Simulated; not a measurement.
# Sr2InVCo6, r2SCAN +U: a self-consistent calculation at fixed positions

Program: an electronic-structure code (development build), plane waves with its own PAW datasets. The cell is a known structure type with other elements put in, at an estimated volume. It was generated, and needn't be a real material.

## Input

Lengths are in Å, energies in eV and positions fractional. Keys for the starting density, mixing and convergence are left out.

```yaml
crystal:
  lattice:
    - [-2.9842, 2.97738527, 4.20451572]
    - [2.97098328, -2.97738527, 4.20451572]
    - [2.9842, 2.97738527, -4.20451572]
  atoms:
    - { symbol: Sr, position: [0.249, 0.751, 0.502] }
    - { symbol: Sr, position: [0.751, 0.249, 0.498] }
    - { symbol: In, position: [0.0, 0.0, 0.0] }
    - { symbol: V, position: [0.5, 0.5, 0.0] }
    - { symbol: Co, position: [0.251, 0.288, 0.037] }
    - { symbol: Co, position: [0.749, 0.712, 0.963] }
    - { symbol: Co, position: [0.2023, 0.2323, 0.502] }
    - { symbol: Co, position: [0.2697, 0.7677, 0.97] }
    - { symbol: Co, position: [0.7977, 0.7677, 0.498] }
    - { symbol: Co, position: [0.7303, 0.2323, 0.03] }
kpoints:
  mp_grid: { grid: [4, 4, 4], shift: [0.5, 0.0, 0.5] }
magnetization:
  spin_polarized: false
scf:
  occupations: { method: fermi_dirac }
  lower_state_search: "off"
hamiltonian:
  pseudopotentials: { kind: paw }
  xc: r2scan
  hubbard:
    projectors: all-electron-ortho-atomic
    sites: [{ species: Co, l: d, u_eff: 4.35 }]
basis:
  ecutwfc: 500
```

## Result

- Free energy: -46395.8050 eV per cell, -4639.5805 eV per atom (its zero depends on the PAW datasets)
- Energy extrapolated to zero smearing: -46395.6756 eV per cell
- Valence electrons: 148
- k-points at the start of the run: 20
- Spin: not polarised

Electrons near each atom are the smooth valence density's integral over a sphere (radii in Å: Sr 1.40, In 1.40, V 1.40, Co 1.39). The spheres may overlap, only waves up to 11 Å⁻¹ are summed, and the values aren't ionic charges.

| Atom | Electrons |
|---|---|
| Sr 1 | 8.26 |
| Sr 2 | 8.26 |
| In 3 | 13.18 |
| V 4 | 13.65 |
| Co 5 | 17.18 |
| Co 6 | 17.18 |
| Co 7 | 17.18 |
| Co 8 | 17.18 |
| Co 9 | 17.18 |
| Co 10 | 17.18 |

Eigenvalues of the Hubbard occupation matrices (for one spin):

- Co 5 3d: 0.74 0.79 0.81 0.85 0.97
- Co 6 3d: 0.74 0.79 0.81 0.85 0.97
- Co 7 3d: 0.75 0.76 0.82 0.87 0.97
- Co 8 3d: 0.75 0.76 0.82 0.87 0.97
- Co 9 3d: 0.75 0.76 0.82 0.87 0.97
- Co 10 3d: 0.75 0.76 0.82 0.87 0.97

Long-wave Fourier components of the smooth valence density, as its integral over the cell times exp(-iG·r), in electrons:

| h k l | d, Å | Re | Im |
|---|---|---|---|
| 1 0 -1 | 4.864 | -12.6 | 0.00 |
| 0 1 -1 | 4.860 | 4.65 | 0.00 |
| 1 0 0 | 4.860 | 4.65 | 0.00 |
| 0 1 0 | 4.856 | -0.81 | 0.00 |
| 1 -1 0 | 4.211 | 34.6 | 0.00 |
| 0 0 1 | 4.211 | 34.6 | 0.00 |
| 1 1 -1 | 4.205 | 30.8 | 0.00 |
| 1 -1 -1 | 2.978 | -2.05 | 0.00 |
| 1 -1 1 | 2.977 | 0.38 | 0.00 |
| 1 1 -2 | 2.977 | -2.05 | 0.00 |
| 2 0 -1 | 2.977 | -2.05 | 0.00 |
| 0 2 -1 | 2.974 | 1.76 | 0.00 |
| 1 1 0 | 2.974 | 1.76 | 0.00 |
| 2 -1 -1 | 2.540 | 5.81 | 0.00 |

This state isn't known to be the ground state.
